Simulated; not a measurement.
# N2C4H6, r2SCAN: a self-consistent calculation at fixed positions

Program: an electronic-structure code (development build), plane waves with its own PAW datasets. The cell matches entry 2103497 of the Crystallography Open Database, at 1.048 times its volume per atom.

## Input

Lengths are in Å, energies in eV and positions fractional. Keys for the starting density, mixing and convergence are left out.

```yaml
crystal:
  lattice:
    - [3.14191924, 2.68233675, 0.0]
    - [3.14191924, -2.68233675, 0.0]
    - [0.0, 0.0, -8.01044677]
  atoms:
    - { symbol: "N", position: [0.438, 0.562, 0.0974] }
    - { symbol: "N", position: [0.562, 0.438, 0.5974] }
    - { symbol: C, position: [0.0776, 0.9224, 0.8757] }
    - { symbol: C, position: [0.9224, 0.0776, 0.3757] }
    - { symbol: C, position: [0.2762, 0.7238, 0.0] }
    - { symbol: C, position: [0.7238, 0.2762, 0.5] }
    - { symbol: H, position: [0.896, 0.104, 0.92] }
    - { symbol: H, position: [0.104, 0.896, 0.42] }
    - { symbol: H, position: [0.236, 0.062, 0.799] }
    - { symbol: H, position: [0.764, 0.938, 0.299] }
    - { symbol: H, position: [0.938, 0.764, 0.799] }
    - { symbol: H, position: [0.062, 0.236, 0.299] }
kpoints:
  mp_grid: { grid: [5, 5, 3], shift: [0.0, 0.0, 0.0] }
magnetization:
  spin_polarized: false
scf:
  occupations: { method: fermi_dirac }
  lower_state_search: "off"
hamiltonian:
  pseudopotentials: { kind: paw }
  xc: r2scan
basis:
  ecutwfc: 500
```

## Result

- Free energy: -1871.6639 eV per cell, -155.9720 eV per atom (its zero depends on the PAW datasets)
- Energy extrapolated to zero smearing: -1871.6639 eV per cell
- Valence electrons: 32
- k-points at the start of the run: 18
- Spin: not polarised

Electrons near each atom are the smooth valence density's integral over a sphere (radii in Å: N 1.02, C 1.06, H 0.66). The spheres may overlap, only waves up to 11 Å⁻¹ are summed, and the values aren't ionic charges.

| Atom | Electrons |
|---|---|
| N 1 | 5.26 |
| N 2 | 5.26 |
| C 3 | 4.69 |
| C 4 | 4.69 |
| C 5 | 4.84 |
| C 6 | 4.84 |
| H 7 | 0.93 |
| H 8 | 0.93 |
| H 9 | 0.82 |
| H 10 | 0.82 |
| H 11 | 0.82 |
| H 12 | 0.82 |

Long-wave Fourier components of the smooth valence density, as its integral over the cell times exp(-iG·r), in electrons:

| h k l | d, Å | Re | Im |
|---|---|---|---|
| 0 1 0 | 4.080 | -0.50 | 0.00 |
| 1 0 0 | 4.080 | -0.50 | 0.00 |
| 0 0 2 | 4.005 | 6.69 | 1.18 |
| 0 1 1 | 3.636 | -0.62 | 8.87 |
| 0 1 -1 | 3.636 | 0.62 | 8.87 |
| 1 0 1 | 3.636 | 0.62 | -8.87 |
| 1 0 -1 | 3.636 | -0.62 | -8.87 |
| 1 1 0 | 3.142 | 17.3 | 0.00 |
| 0 1 2 | 2.858 | -3.20 | 11.3 |
| 0 1 -2 | 2.858 | -3.20 | -11.3 |
| 1 0 2 | 2.858 | -3.20 | 11.3 |
| 1 0 -2 | 2.858 | -3.20 | -11.3 |
| 1 -1 0 | 2.682 | 4.56 | 0.00 |
| 1 -1 1 | 2.543 | 5.89 | 2.61 |

This state isn't known to be the ground state.
